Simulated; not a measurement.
# Pb3Gd, PBE: a self-consistent calculation at fixed positions

Program: an electronic-structure code (development build), plane waves with its own PAW datasets. The cell is a known structure type with other elements put in, then strained and with its atoms displaced. It was generated, and needn't be a real material.

## Input

Lengths are in Å, energies in eV and positions fractional. Keys for the starting density, mixing and convergence are left out.

```yaml
crystal:
  lattice:
    - [4.906875, 0.10421, 0.087962]
    - [0.10421, 4.977723, -0.075245]
    - [0.087962, -0.075245, 4.847236]
  atoms:
    - { symbol: Pb, position: [0.986121, 0.485499, 0.473498] }
    - { symbol: Pb, position: [0.537599, 0.015461, 0.533703] }
    - { symbol: Pb, position: [0.459029, 0.493227, 0.02606] }
    - { symbol: Gd, position: [0.00028, 0.993677, 0.008552] }
kpoints:
  mp_grid: { grid: [4, 4, 4], shift: [0.0, 0.5, 0.0] }
magnetization:
  spin_polarized: false
scf:
  occupations: { method: fermi_dirac }
  lower_state_search: "off"
hamiltonian:
  pseudopotentials: { kind: paw }
  xc: pbe
basis:
  ecutwfc: 420
```

## Result

- Free energy: -45045.8756 eV per cell, -11261.4689 eV per atom (its zero depends on the PAW datasets)
- Energy extrapolated to zero smearing: -45045.4360 eV per cell
- Valence electrons: 60
- k-points at the start of the run: 32
- Spin: not polarised

Electrons near each atom are the smooth valence density's integral over a sphere (radii in Å: Pb 1.40, Gd 1.40). The spheres may overlap, only waves up to 11 Å⁻¹ are summed, and the values aren't ionic charges.

| Atom | Electrons |
|---|---|
| Pb 1 | 12.05 |
| Pb 2 | 12.04 |
| Pb 3 | 12.04 |
| Gd 4 | 15.83 |

Long-wave Fourier components of the smooth valence density, as the integral over the cell of the density times exp(-iG·r), in electrons:

| h k l | d, Å | Re | Im |
|---|---|---|---|
| 0 1 0 | 4.973 | 3.46 | -1.93 |
| 1 0 0 | 4.901 | 4.07 | 0.69 |
| 0 0 1 | 4.843 | 3.67 | -2.03 |
| 1 1 0 | 3.568 | 3.40 | 4.35 |
| 0 1 -1 | 3.526 | 3.33 | -2.32 |
| 1 0 1 | 3.510 | 2.59 | -7.40 |
| 1 -1 0 | 3.418 | 2.97 | 2.54 |
| 0 1 1 | 3.416 | 3.28 | 5.57 |
| 1 0 -1 | 3.383 | 3.83 | -2.37 |
| 1 1 1 | 2.878 | 30.0 | -0.49 |
| 1 1 -1 | 2.867 | 30.6 | 3.33 |
| 1 -1 1 | 2.857 | 30.8 | -1.88 |
| 1 -1 -1 | 2.732 | 29.2 | 1.95 |
| 0 2 0 | 2.486 | 26.4 | 1.10 |

This state isn't known to be the ground state. Spin polarisation was switched off, and a magnetic state may lie much lower.
